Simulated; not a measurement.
# Bi3Re6, a composed functional: a self-consistent calculation at fixed positions

Program: an electronic-structure code (development build), plane waves with its own PAW datasets. The cell is a known structure type with other elements put in, at an estimated volume. It was generated, and needn't be a real material.

## Input

Lengths are in Å, energies in eV and positions fractional. Keys for the starting density, mixing and convergence are left out.

```yaml
crystal:
  lattice:
    - [2.599308, 4.50213, 0.0]
    - [-2.599308, 4.50213, 0.0]
    - [0.0, 0.0, 8.021262]
  atoms:
    - { symbol: Bi, position: [0.5, 0.5, 0.5] }
    - { symbol: Bi, position: [0.5, 0.0, 0.83333] }
    - { symbol: Bi, position: [0.0, 0.5, 0.16667] }
    - { symbol: Re, position: [0.167, 0.167, 0.5] }
    - { symbol: Re, position: [0.833, 0.334, 0.83333] }
    - { symbol: Re, position: [0.666, 0.167, 0.16667] }
    - { symbol: Re, position: [0.833, 0.833, 0.5] }
    - { symbol: Re, position: [0.167, 0.666, 0.83333] }
    - { symbol: Re, position: [0.334, 0.833, 0.16667] }
kpoints:
  mp_grid: { grid: [4, 4, 3], shift: [0.0, 0.0, 0.0] }
magnetization:
  spin_polarized: false
scf:
  occupations: { method: fermi_dirac, width: 0.0186 }
  lower_state_search: "off"
hamiltonian:
  pseudopotentials: { kind: paw }
  xc: { exchange: r2scan, correlation: pbesol }
basis:
  ecutwfc: 500
```

## Result

- Free energy: -102623.1336 eV per cell, -11402.5704 eV per atom (its zero depends on the PAW datasets)
- Energy extrapolated to zero smearing: -102623.1256 eV per cell
- Valence electrons: 135
- k-points at the start of the run: 8
- Spin: not polarised

Electrons near each atom are the smooth valence density's integral over a sphere (radii in Å: Bi 1.40, Re 1.40). The spheres may overlap, only waves up to 11 Å⁻¹ are summed, and the values aren't ionic charges.

| Atom | Electrons |
|---|---|
| Bi 1 | 12.92 |
| Bi 2 | 12.92 |
| Bi 3 | 12.92 |
| Re 4 | 13.34 |
| Re 5 | 13.34 |
| Re 6 | 13.34 |
| Re 7 | 13.34 |
| Re 8 | 13.34 |
| Re 9 | 13.34 |

Long-wave Fourier components of the smooth valence density, as its integral over the cell times exp(-iG·r), in electrons:

| h k l | d, Å | Re | Im |
|---|---|---|---|
| 0 1 0 | 4.502 | 0.25 | 0.00 |
| 1 0 0 | 4.502 | 0.25 | 0.00 |
| 1 1 0 | 4.502 | 0.25 | 0.00 |
| 0 1 1 | 3.926 | -0.43 | -0.75 |
| 0 1 -1 | 3.926 | -0.43 | 0.75 |
| 1 0 1 | 3.926 | -0.43 | 0.75 |
| 1 0 -1 | 3.926 | -0.43 | -0.75 |
| 1 1 1 | 3.926 | 0.87 | 0.00 |
| 1 1 -1 | 3.926 | 0.87 | 0.00 |
| 0 1 2 | 2.995 | 0.36 | -0.63 |
| 0 1 -2 | 2.995 | 0.36 | 0.63 |
| 1 0 2 | 2.995 | 0.36 | 0.63 |
| 1 0 -2 | 2.995 | 0.36 | -0.63 |
| 1 1 2 | 2.995 | -0.72 | 0.00 |

This state isn't known to be the ground state.
